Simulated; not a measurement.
# Pa, r2SCAN with spin-orbit coupling: a self-consistent calculation at fixed positions

Program: an electronic-structure code (development build), plane waves with its own PAW datasets. The cell is a known structure type with other elements put in, at an estimated volume. It was generated, and needn't be a real material.

## Input

Lengths are in Å, energies in eV and positions fractional. Keys for the starting density, mixing and convergence are left out.

```yaml
crystal:
  lattice:
    - [0.0, 2.316944, 2.316944]
    - [2.316944, 0.0, 2.316944]
    - [2.316944, 2.316944, 0.0]
  atoms:
    - { symbol: Pa, position: [0.0, 0.0, 0.0] }
kpoints:
  mp_grid: { grid: [7, 7, 7], shift: [0.0, 0.0, 0.0] }
magnetization:
  noncollinear: true
  spin_orbit: true
scf:
  occupations: { method: fermi_dirac }
hamiltonian:
  pseudopotentials: { kind: paw_fr }
  xc: r2scan
basis:
  ecutwfc: 500
```

## Result

- Free energy: -13627.0756 eV per cell, -13627.0756 eV per atom (its zero depends on the PAW datasets)
- Energy extrapolated to zero smearing: -13627.0354 eV per cell
- Valence electrons: 13
- k-points at the start of the run: 20
- Spin: spinor wavefunctions, with every site's spin moment under 0.01 μB

Electrons near each atom are the smooth valence density's integral over a sphere (radii in Å: Pa 1.40). The spheres may overlap, only waves up to 11 Å⁻¹ are summed, and the values aren't ionic charges.

| Atom | Electrons |
|---|---|
| Pa 1 | 9.94 |

Long-wave Fourier components of the smooth valence density, as its integral over the cell times exp(-iG·r), in electrons:

| h k l | d, Å | Re | Im |
|---|---|---|---|
| 0 0 1 | 2.675 | 3.65 | 0.00 |
| 0 1 0 | 2.675 | 3.65 | 0.00 |
| 1 0 0 | 2.675 | 3.65 | 0.00 |
| 1 1 1 | 2.675 | 3.65 | 0.00 |
| 0 1 1 | 2.317 | 2.53 | 0.00 |
| 1 0 1 | 2.317 | 2.53 | 0.00 |
| 1 1 0 | 2.317 | 2.53 | 0.00 |
| 1 2 1 | 1.638 | 0.65 | 0.00 |
| 2 1 1 | 1.638 | 0.65 | 0.00 |
| 0 1 -1 | 1.638 | 0.65 | 0.00 |
| 1 0 -1 | 1.638 | 0.65 | 0.00 |
| 1 1 2 | 1.638 | 0.65 | 0.00 |
| 1 -1 0 | 1.638 | 0.65 | 0.00 |
| 0 0 2 | 1.338 | -0.10 | 0.00 |

This state isn't known to be the ground state.
